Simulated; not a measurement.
# P4Nb4Zr4, r2SCAN: a self-consistent calculation at fixed positions

Program: an electronic-structure code (development build), plane waves with its own PAW datasets. The cell is strained, with displaced atoms. It was generated, and needn't be a real material.

## Input

Lengths are in Å, energies in eV and positions fractional. Keys for the starting density, mixing and convergence are left out.

```yaml
crystal:
  lattice:
    - [6.964942, -0.243314, -0.03761]
    - [-0.126164, 3.648855, 0.086092]
    - [-0.045535, 0.201017, 8.255531]
  atoms:
    - { symbol: P, position: [0.259379, 0.241225, 0.636062] }
    - { symbol: P, position: [0.233608, 0.751523, 0.144383] }
    - { symbol: P, position: [0.760928, 0.259962, 0.863318] }
    - { symbol: P, position: [0.729029, 0.748092, 0.359666] }
    - { symbol: Nb, position: [0.139766, 0.245512, 0.941287] }
    - { symbol: Nb, position: [0.3611, 0.745334, 0.440291] }
    - { symbol: Nb, position: [0.638162, 0.259843, 0.559825] }
    - { symbol: Nb, position: [0.856128, 0.756639, 0.062899] }
    - { symbol: Zr, position: [0.025943, 0.239057, 0.331513] }
    - { symbol: Zr, position: [0.467193, 0.73992, 0.830551] }
    - { symbol: Zr, position: [0.529616, 0.24639, 0.163743] }
    - { symbol: Zr, position: [0.962254, 0.756753, 0.671929] }
kpoints:
  mp_grid: { grid: [3, 5, 3], shift: [0.0, 0.0, 0.5] }
magnetization:
  spin_polarized: false
scf:
  occupations: { method: cold, width: 0.2016 }
  lower_state_search: "off"
hamiltonian:
  pseudopotentials: { kind: paw }
  xc: r2scan
basis:
  ecutwfc: 500
```

## Result

- Free energy: -38084.9191 eV per cell, -3173.7433 eV per atom (its zero depends on the PAW datasets)
- Energy extrapolated to zero smearing: -38084.9129 eV per cell
- Valence electrons: 120
- k-points at the start of the run: 23
- Spin: not polarised

Electrons near each atom are the smooth valence density's integral over a sphere (radii in Å: P 1.39, Nb 1.40, Zr 1.40). The spheres may overlap, only waves up to 11 Å⁻¹ are summed, and the values aren't ionic charges.

| Atom | Electrons |
|---|---|
| P 1 | 4.95 |
| P 2 | 4.97 |
| P 3 | 4.97 |
| P 4 | 5.00 |
| Nb 5 | 11.50 |
| Nb 6 | 11.55 |
| Nb 7 | 11.55 |
| Nb 8 | 11.54 |
| Zr 9 | 10.06 |
| Zr 10 | 10.06 |
| Zr 11 | 10.07 |
| Zr 12 | 10.07 |

Long-wave Fourier components of the smooth valence density, as its integral over the cell times exp(-iG·r), in electrons:

| h k l | d, Å | Re | Im |
|---|---|---|---|
| 0 0 1 | 8.248 | 0.27 | -0.18 |
| 1 0 0 | 6.952 | -0.48 | 0.69 |
| 1 0 -1 | 5.338 | 7.46 | 0.17 |
| 1 0 1 | 5.294 | 7.48 | -0.14 |
| 0 0 2 | 4.124 | 7.68 | -0.43 |
| 0 1 0 | 3.639 | 0.32 | 0.02 |
| 1 0 -2 | 3.560 | -13.2 | -0.44 |
| 1 0 2 | 3.534 | 11.6 | -0.01 |
| 2 0 0 | 3.476 | 10.3 | 0.62 |
| 0 1 1 | 3.389 | -4.61 | -1.04 |
| 1 -1 0 | 3.320 | 2.03 | -0.05 |
| 0 1 -1 | 3.273 | 5.67 | 0.58 |
| 2 0 -1 | 3.213 | -1.12 | -0.36 |
| 2 0 1 | 3.194 | 0.63 | -0.35 |

This state isn't known to be the ground state.
